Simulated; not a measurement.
# Pt3Ce3Mg3, PBE: a self-consistent calculation at fixed positions

Program: an electronic-structure code (development build), plane waves with its own PAW datasets. The cell is strained, with displaced atoms. It was generated, and needn't be a real material.

## Input

Lengths are in Å, energies in eV and positions fractional. Keys for the starting density, mixing and convergence are left out.

```yaml
crystal:
  lattice:
    - [7.54999, 0.014083, -0.010539]
    - [-3.762798, 6.540869, -0.009122]
    - [-0.005776, -0.009108, 4.142682]
  atoms:
    - { symbol: Pt, position: [0.997627, 0.986179, 0.003864] }
    - { symbol: Ce, position: [0.434424, 0.017878, 0.025695] }
    - { symbol: Ce, position: [0.568693, 0.580294, 0.038324] }
    - { symbol: Ce, position: [0.016978, 0.415104, 0.979107] }
    - { symbol: Mg, position: [0.758755, 0.971833, 0.481576] }
    - { symbol: Mg, position: [0.239961, 0.250603, 0.551587] }
    - { symbol: Mg, position: [0.999406, 0.7343, 0.467465] }
    - { symbol: Pt, position: [0.636866, 0.305809, 0.49796] }
    - { symbol: Pt, position: [0.337827, 0.653448, 0.50087] }
kpoints:
  mp_grid: { grid: [3, 3, 4], shift: [0.5, 0.0, 0.0] }
magnetization:
  spin_polarized: false
scf:
  occupations: { method: fermi_dirac }
  lower_state_search: "off"
hamiltonian:
  pseudopotentials: { kind: paw }
  xc: pbe
basis:
  ecutwfc: 420
```

## Result

- Free energy: -63074.3372 eV per cell, -7008.2597 eV per atom (its zero depends on the PAW datasets)
- Energy extrapolated to zero smearing: -63073.9976 eV per cell
- Valence electrons: 120
- k-points at the start of the run: 19
- Spin: not polarised

Electrons near each atom are the smooth valence density's integral over a sphere (radii in Å: Pt 1.40, Ce 1.40, Mg 1.40). The spheres may overlap, only waves up to 11 Å⁻¹ are summed, and the values aren't ionic charges.

| Atom | Electrons |
|---|---|
| Pt 1 | 16.99 |
| Ce 2 | 9.37 |
| Ce 3 | 9.39 |
| Ce 4 | 9.34 |
| Mg 5 | 9.10 |
| Mg 6 | 9.14 |
| Mg 7 | 9.03 |
| Pt 8 | 17.01 |
| Pt 9 | 17.05 |

Long-wave Fourier components of the smooth valence density, as its integral over the cell times exp(-iG·r), in electrons:

| h k l | d, Å | Re | Im |
|---|---|---|---|
| 1 0 0 | 6.551 | -0.62 | -2.10 |
| 0 1 0 | 6.548 | 2.28 | -0.27 |
| 1 -1 0 | 6.530 | 5.71 | 1.58 |
| 0 0 1 | 4.143 | -16.8 | -2.34 |
| 1 1 0 | 3.785 | 20.5 | 12.2 |
| 2 -1 0 | 3.775 | 24.6 | -1.68 |
| 1 -2 0 | 3.773 | 25.4 | -3.19 |
| 1 0 -1 | 3.509 | 10.3 | -0.75 |
| 0 1 -1 | 3.508 | 7.98 | 1.56 |
| 1 -1 -1 | 3.498 | 13.1 | -1.84 |
| 1 -1 1 | 3.498 | 9.36 | 0.07 |
| 1 0 1 | 3.494 | 17.8 | 1.60 |
| 0 1 1 | 3.494 | 17.7 | -1.17 |
| 2 0 0 | 3.276 | 9.58 | -2.08 |

This state isn't known to be the ground state.
